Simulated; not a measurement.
# Be3F6, PBE: a self-consistent calculation at fixed positions

Program: an electronic-structure code (development build), plane waves with its own PAW datasets. The cell matches entry 1537223 of the Crystallography Open Database, at 1.001 times its volume per atom.

## Input

Lengths are in Å, energies in eV and positions fractional. Keys for the starting density, mixing and convergence are left out.

```yaml
crystal:
  lattice:
    - [4.690061, 0.0, 0.0]
    - [-2.34503, 4.061715, 0.0]
    - [0.0, 0.0, 5.187279]
  atoms:
    - { symbol: Be, position: [0.47, 0.0, 0.3333] }
    - { symbol: Be, position: [0.0, 0.47, 0.66663] }
    - { symbol: Be, position: [0.53, 0.53, 0.99997] }
    - { symbol: F, position: [0.419, 0.269, 0.213] }
    - { symbol: F, position: [0.731, 0.15, 0.54633] }
    - { symbol: F, position: [0.85, 0.581, 0.87967] }
    - { symbol: F, position: [0.269, 0.419, 0.787] }
    - { symbol: F, position: [0.15, 0.731, 0.45367] }
    - { symbol: F, position: [0.581, 0.85, 0.12033] }
kpoints:
  mp_grid: { grid: [5, 5, 4], shift: [0.0, 0.0, 0.0] }
magnetization:
  spin_polarized: false
scf:
  occupations: { method: fermi_dirac }
  lower_state_search: "off"
hamiltonian:
  pseudopotentials: { kind: paw }
  xc: pbe
basis:
  ecutwfc: 420
```

## Result

- Free energy: -5140.9900 eV per cell, -571.2211 eV per atom (its zero depends on the PAW datasets)
- Energy extrapolated to zero smearing: -5140.9900 eV per cell
- Valence electrons: 48
- k-points at the start of the run: 19
- Spin: not polarised

Electrons near each atom are the smooth valence density's integral over a sphere (radii in Å: Be 1.31, F 0.96). The spheres may overlap, only waves up to 11 Å⁻¹ are summed, and the values aren't ionic charges.

| Atom | Electrons |
|---|---|
| Be 1 | 6.13 |
| Be 2 | 6.13 |
| Be 3 | 6.14 |
| F 4 | 6.84 |
| F 5 | 6.84 |
| F 6 | 6.84 |
| F 7 | 6.84 |
| F 8 | 6.84 |
| F 9 | 6.84 |

Long-wave Fourier components of the smooth valence density, as its integral over the cell times exp(-iG·r), in electrons:

| h k l | d, Å | Re | Im |
|---|---|---|---|
| 0 1 0 | 4.062 | -5.76 | 0.00 |
| 1 0 0 | 4.062 | -5.76 | 0.00 |
| 1 -1 0 | 4.062 | -5.76 | 0.00 |
| 0 1 1 | 3.198 | -4.06 | -7.04 |
| 0 1 -1 | 3.198 | -7.02 | 12.2 |
| 1 0 1 | 3.198 | -7.02 | 12.2 |
| 1 0 -1 | 3.198 | -4.06 | -7.04 |
| 1 -1 1 | 3.198 | 8.13 | 0.00 |
| 1 -1 -1 | 3.198 | 14.0 | 0.00 |
| 2 -1 0 | 2.345 | -5.32 | -10.9 |
| 1 1 0 | 2.345 | -5.32 | 10.9 |
| 1 -2 0 | 2.345 | -5.32 | 10.9 |
| 0 1 2 | 2.186 | 1.46 | -2.52 |
| 0 1 -2 | 2.186 | 9.36 | 16.2 |

This state isn't known to be the ground state.
